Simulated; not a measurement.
# F12Ag2Au2, a composed functional: a self-consistent calculation at fixed positions

Program: an electronic-structure code (development build), plane waves with its own PAW datasets. The cell is a known structure type with other elements put in, then strained and with its atoms displaced. It was generated, and needn't be a real material.

## Input

Lengths are in Å, energies in eV and positions fractional. Keys for the starting density, mixing and convergence are left out.

```yaml
crystal:
  lattice:
    - [2.493389, 4.453756, 0.005865]
    - [-5.207219, 0.007711, 0.008534]
    - [-2.363673, -1.279234, 9.842668]
  atoms:
    - { symbol: F, position: [0.359355, 0.947656, 0.132212] }
    - { symbol: F, position: [0.655075, 0.067553, 0.864849] }
    - { symbol: F, position: [0.026437, 0.479278, 0.356362] }
    - { symbol: F, position: [0.973088, 0.524655, 0.636916] }
    - { symbol: Ag, position: [0.50185, 0.50299, 0.499178] }
    - { symbol: F, position: [0.754667, 0.876425, 0.367834] }
    - { symbol: F, position: [0.2525, 0.12608, 0.636874] }
    - { symbol: Ag, position: [0.994369, 0.996334, 0.001797] }
    - { symbol: F, position: [0.438196, 0.188454, 0.369251] }
    - { symbol: F, position: [0.570438, 0.811088, 0.63465] }
    - { symbol: F, position: [0.967413, 0.25108, 0.130462] }
    - { symbol: F, position: [0.026875, 0.758828, 0.868697] }
    - { symbol: F, position: [0.668958, 0.549427, 0.139093] }
    - { symbol: F, position: [0.341908, 0.453298, 0.86478] }
    - { symbol: Au, position: [0.695749, 0.220888, 0.249655] }
    - { symbol: Au, position: [0.305771, 0.792203, 0.750984] }
kpoints:
  mp_grid: { grid: [4, 4, 2], shift: [0.5, 0.5, 0.0] }
magnetization:
  spin_polarized: false
scf:
  occupations: { method: methfessel_paxton, width: 0.1305 }
  lower_state_search: "off"
hamiltonian:
  pseudopotentials: { kind: paw }
  xc: { exchange: { slater: 0.8, pbe: 0.2 }, correlation: pbesol }
basis:
  ecutwfc: 420
```

## Result

- Free energy: -50099.5108 eV per cell, -3131.2194 eV per atom (its zero depends on the PAW datasets)
- Energy extrapolated to zero smearing: -50099.5111 eV per cell
- Valence electrons: 160
- k-points at the start of the run: 16
- Spin: not polarised

Electrons near each atom are the smooth valence density's integral over a sphere (radii in Å: F 0.96, Ag 1.40, Au 1.40). The spheres may overlap, only waves up to 11 Å⁻¹ are summed, and the values aren't ionic charges.

| Atom | Electrons |
|---|---|
| F 1 | 6.64 |
| F 2 | 6.64 |
| F 3 | 6.66 |
| F 4 | 6.62 |
| Ag 5 | 17.92 |
| F 6 | 6.63 |
| F 7 | 6.65 |
| Ag 8 | 17.98 |
| F 9 | 6.66 |
| F 10 | 6.64 |
| F 11 | 6.65 |
| F 12 | 6.64 |
| F 13 | 6.67 |
| F 14 | 6.62 |
| Au 15 | 18.65 |
| Au 16 | 18.44 |

Long-wave Fourier components of the smooth valence density, as the integral over the cell of the density times exp(-iG·r), in electrons:

| h k l | d, Å | Re | Im |
|---|---|---|---|
| 0 0 1 | 9.842 | 0.52 | -0.21 |
| 0 0 2 | 4.921 | -8.11 | -0.08 |
| 0 1 0 | 4.498 | 7.58 | 0.02 |
| 1 0 0 | 4.421 | -10.5 | 1.87 |
| 1 -1 -1 | 4.375 | 4.27 | -0.35 |
| 0 1 1 | 4.339 | -4.74 | 1.24 |
| 1 -1 0 | 4.288 | -3.95 | -1.38 |
| 1 0 -1 | 4.239 | -4.02 | 0.77 |
| 0 1 -1 | 3.881 | 60.4 | -1.76 |
| 1 0 1 | 3.854 | 59.3 | -0.17 |
| 1 -1 -2 | 3.760 | 58.3 | 0.85 |
| 1 -1 1 | 3.599 | -5.91 | 0.66 |
| 0 1 2 | 3.593 | -4.39 | 0.64 |
| 1 0 -2 | 3.519 | 10.3 | 0.78 |

This state isn't known to be the ground state.
